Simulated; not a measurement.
# I2Si2Se4Zr2, LDA with spin-orbit coupling: a self-consistent calculation at fixed positions

Program: an electronic-structure code (development build), plane waves with its own PAW datasets. The cell is a known structure type with other elements put in, at an estimated volume. It was generated, and needn't be a real material.

## Input

Lengths are in Å, energies in eV and positions fractional. Keys for the starting density, mixing and convergence are left out.

```yaml
crystal:
  lattice:
    - [0.0, 3.987633, 0.0]
    - [6.579857, -1.993817, 0.0]
    - [0.221291, 0.0, -9.981701]
  atoms:
    - { symbol: I, position: [0.36336, 0.72672, 0.9229] }
    - { symbol: I, position: [0.63664, 0.27328, 0.0771] }
    - { symbol: Si, position: [0.29385, 0.5877, 0.31524] }
    - { symbol: Si, position: [0.70615, 0.4123, 0.68476] }
    - { symbol: Se, position: [0.07442, 0.14884, 0.74199] }
    - { symbol: Se, position: [0.92558, 0.85116, 0.25801] }
    - { symbol: Se, position: [0.3611, 0.7222, 0.55477] }
    - { symbol: Se, position: [0.6389, 0.2778, 0.44523] }
    - { symbol: Zr, position: [0.0, 0.0, 0.5] }
    - { symbol: Zr, position: [0.0, 0.0, 0.0] }
kpoints:
  mp_grid: { grid: [5, 3, 2], shift: [0.0, 0.0, 0.5] }
magnetization:
  noncollinear: true
  spin_orbit: true
scf:
  occupations: { method: fermi_dirac }
hamiltonian:
  pseudopotentials: { kind: paw_fr }
  xc: lda
basis:
  ecutwfc: 420
```

## Result

- Free energy: -45631.0498 eV per cell, -4563.1050 eV per atom (its zero depends on the PAW datasets)
- Energy extrapolated to zero smearing: -45630.9329 eV per cell
- Valence electrons: 130
- k-points at the start of the run: 15
- Spin: spinor wavefunctions, with every site's spin moment under 0.01 μB

Electrons near each atom are the smooth valence density's integral over a sphere (radii in Å: I 1.40, Si 1.40, Se 1.40, Zr 1.40). The spheres may overlap, only waves up to 11 Å⁻¹ are summed, and the values aren't ionic charges.

| Atom | Electrons |
|---|---|
| I 1 | 15.17 |
| I 2 | 15.17 |
| Si 3 | 2.80 |
| Si 4 | 2.80 |
| Se 5 | 15.08 |
| Se 6 | 15.08 |
| Se 7 | 15.04 |
| Se 8 | 15.04 |
| Zr 9 | 10.03 |
| Zr 10 | 10.10 |

Long-wave Fourier components of the smooth valence density, as its integral over the cell times exp(-iG·r), in electrons:

| h k l | d, Å | Re | Im |
|---|---|---|---|
| 0 0 1 | 9.982 | -4.81 | 0.00 |
| 0 1 0 | 6.578 | 22.9 | 0.00 |
| 0 1 1 | 5.550 | 4.49 | 0.00 |
| 0 1 -1 | 5.438 | -0.72 | 0.00 |
| 0 0 2 | 4.991 | 24.0 | 0.00 |
| 0 1 2 | 4.019 | -10.7 | 0.00 |
| 0 1 -2 | 3.934 | 4.64 | 0.00 |
| 1 -1 0 | 3.816 | 4.46 | 0.00 |
| 1 0 0 | 3.816 | 4.46 | 0.00 |
| 1 0 1 | 3.572 | 23.0 | 0.00 |
| 1 -1 -1 | 3.572 | 23.0 | 0.00 |
| 1 0 -1 | 3.557 | -22.1 | 0.00 |
| 1 -1 1 | 3.557 | -22.1 | 0.00 |
| 0 0 3 | 3.327 | -3.45 | 0.00 |

This state isn't known to be the ground state.
